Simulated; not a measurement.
# ReBa2N6V, r2SCAN: a self-consistent calculation at fixed positions

Program: an electronic-structure code (development build), plane waves with its own PAW datasets. The cell is a known structure type with other elements put in, then strained and with its atoms displaced. It was generated, and needn't be a real material.

## Input

Lengths are in Å, energies in eV and positions fractional. Keys for the starting density, mixing and convergence are left out.

```yaml
crystal:
  lattice:
    - [-0.000318, 5.748152, 0.001255]
    - [5.757074, -0.000318, 0.006791]
    - [2.873555, 2.873026, -4.071568]
  atoms:
    - { symbol: Re, position: [0.969096, 0.000417, 0.02747] }
    - { symbol: Ba, position: [0.744028, 0.277598, 0.485363] }
    - { symbol: Ba, position: [0.23683, 0.757515, 0.503354] }
    - { symbol: "N", position: [0.290398, 0.214761, 0.951931] }
    - { symbol: "N", position: [0.189932, 0.719474, 0.019147] }
    - { symbol: "N", position: [0.731235, 0.774468, 0.007721] }
    - { symbol: "N", position: [0.774295, 0.220106, 0.050087] }
    - { symbol: "N", position: [0.234151, 0.235755, 0.52522] }
    - { symbol: "N", position: [0.782425, 0.743279, 0.437358] }
    - { symbol: V, position: [0.505601, 0.515429, 0.001598] }
kpoints:
  mp_grid: { grid: [4, 4, 5], shift: [0.5, 0.5, 0.0] }
magnetization:
  spin_polarized: false
scf:
  occupations: { method: fermi_dirac }
  lower_state_search: "off"
hamiltonian:
  pseudopotentials: { kind: paw }
  xc: r2scan
basis:
  ecutwfc: 500
```

## Result

- Free energy: -28037.0053 eV per cell, -2803.7005 eV per atom (its zero depends on the PAW datasets)
- Energy extrapolated to zero smearing: -28036.9142 eV per cell
- Valence electrons: 78
- k-points at the start of the run: 40
- Spin: not polarised

Electrons near each atom are the smooth valence density's integral over a sphere (radii in Å: Re 1.40, Ba 1.40, N 1.02, V 1.40). The spheres may overlap, only waves up to 11 Å⁻¹ are summed, and the values aren't ionic charges.

| Atom | Electrons |
|---|---|
| Re 1 | 15.52 |
| Ba 2 | 7.55 |
| Ba 3 | 7.46 |
| N 4 | 4.82 |
| N 5 | 4.75 |
| N 6 | 4.87 |
| N 7 | 5.17 |
| N 8 | 4.74 |
| N 9 | 5.17 |
| V 10 | 12.14 |

Long-wave Fourier components of the smooth valence density, as its integral over the cell times exp(-iG·r), in electrons:

| h k l | d, Å | Re | Im |
|---|---|---|---|
| 0 1 0 | 4.708 | 1.91 | 1.09 |
| 1 0 0 | 4.699 | 2.86 | 2.84 |
| 0 1 1 | 4.697 | 5.12 | 0.13 |
| 1 0 1 | 4.697 | 5.29 | 0.46 |
| 0 0 1 | 4.076 | 17.5 | -4.00 |
| 1 -1 0 | 4.068 | 17.1 | -0.26 |
| 1 1 1 | 4.067 | 17.0 | -0.11 |
| 1 1 0 | 2.882 | 14.7 | 2.17 |
| 1 -1 1 | 2.881 | 15.8 | 3.87 |
| 0 2 1 | 2.878 | 15.8 | -4.82 |
| 1 -1 -1 | 2.877 | 14.5 | 3.60 |
| 1 1 2 | 2.876 | 15.5 | -6.09 |
| 2 0 1 | 2.874 | 16.4 | 2.15 |
| 0 1 -1 | 2.459 | -1.26 | 1.88 |

This state isn't known to be the ground state.
